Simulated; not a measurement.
# Bi2Cl4Cu2S2, PBE: a self-consistent calculation at fixed positions

Program: an electronic-structure code (development build), plane waves with its own PAW datasets. The cell is strained, with displaced atoms. It was generated, and needn't be a real material.

## Input

Lengths are in Å, energies in eV and positions fractional. Keys for the starting density, mixing and convergence are left out.

```yaml
crystal:
  lattice:
    - [3.9624, 0.081152, 0.077691]
    - [1.850486, -6.121186, 0.031381]
    - [-0.168281, -0.010038, -8.471605]
  atoms:
    - { symbol: Bi, position: [0.310412, 0.412546, 0.757001] }
    - { symbol: Bi, position: [0.708562, 0.599495, 0.249294] }
    - { symbol: Cl, position: [0.332829, 0.302213, 0.439473] }
    - { symbol: Cl, position: [0.643501, 0.694037, 0.929924] }
    - { symbol: Cl, position: [0.658698, 0.707556, 0.555942] }
    - { symbol: Cl, position: [0.356968, 0.30012, 0.051182] }
    - { symbol: Cu, position: [0.003896, 0.005436, 0.501723] }
    - { symbol: Cu, position: [0.990345, 0.991347, 0.992022] }
    - { symbol: S, position: [0.915173, 0.125651, 0.746856] }
    - { symbol: S, position: [0.085461, 0.879531, 0.243326] }
kpoints:
  mp_grid: { grid: [5, 3, 2], shift: [0.0, 0.0, 0.5] }
magnetization:
  spin_polarized: false
scf:
  occupations: { method: fermi_dirac }
  lower_state_search: "off"
hamiltonian:
  pseudopotentials: { kind: paw }
  xc: pbe
basis:
  ecutwfc: 420
```

## Result

- Free energy: -44170.8665 eV per cell, -4417.0867 eV per atom (its zero depends on the PAW datasets)
- Energy extrapolated to zero smearing: -44170.8647 eV per cell
- Valence electrons: 108
- k-points at the start of the run: 15
- Spin: not polarised

Electrons near each atom are the smooth valence density's integral over a sphere (radii in Å: Bi 1.40, Cl 1.28, Cu 1.40, S 1.32). The spheres may overlap, only waves up to 11 Å⁻¹ are summed, and the values aren't ionic charges.

| Atom | Electrons |
|---|---|
| Bi 1 | 12.67 |
| Bi 2 | 12.66 |
| Cl 3 | 6.22 |
| Cl 4 | 6.23 |
| Cl 5 | 6.22 |
| Cl 6 | 6.24 |
| Cu 7 | 18.48 |
| Cu 8 | 18.53 |
| S 9 | 5.48 |
| S 10 | 5.43 |

Long-wave Fourier components of the smooth valence density, as its integral over the cell times exp(-iG·r), in electrons:

| h k l | d, Å | Re | Im |
|---|---|---|---|
| 0 0 1 | 8.467 | 0.64 | 1.65 |
| 0 1 0 | 6.158 | 14.3 | 1.02 |
| 0 1 1 | 4.983 | 10.4 | 1.41 |
| 0 1 -1 | 4.977 | -11.9 | 0.67 |
| 0 0 2 | 4.233 | 18.7 | 2.68 |
| 1 0 0 | 3.814 | 21.6 | 0.80 |
| 1 1 0 | 3.723 | 22.6 | 1.20 |
| 1 0 -1 | 3.529 | -9.57 | 1.17 |
| 0 1 2 | 3.490 | 37.7 | -0.92 |
| 0 1 -2 | 3.487 | 36.9 | -0.43 |
| 1 1 -1 | 3.455 | 11.7 | 0.71 |
| 1 0 1 | 3.429 | 7.66 | 0.49 |
| 1 1 1 | 3.363 | -9.71 | 5.50 |
| 0 2 0 | 3.079 | 24.0 | 0.28 |

This state isn't known to be the ground state.
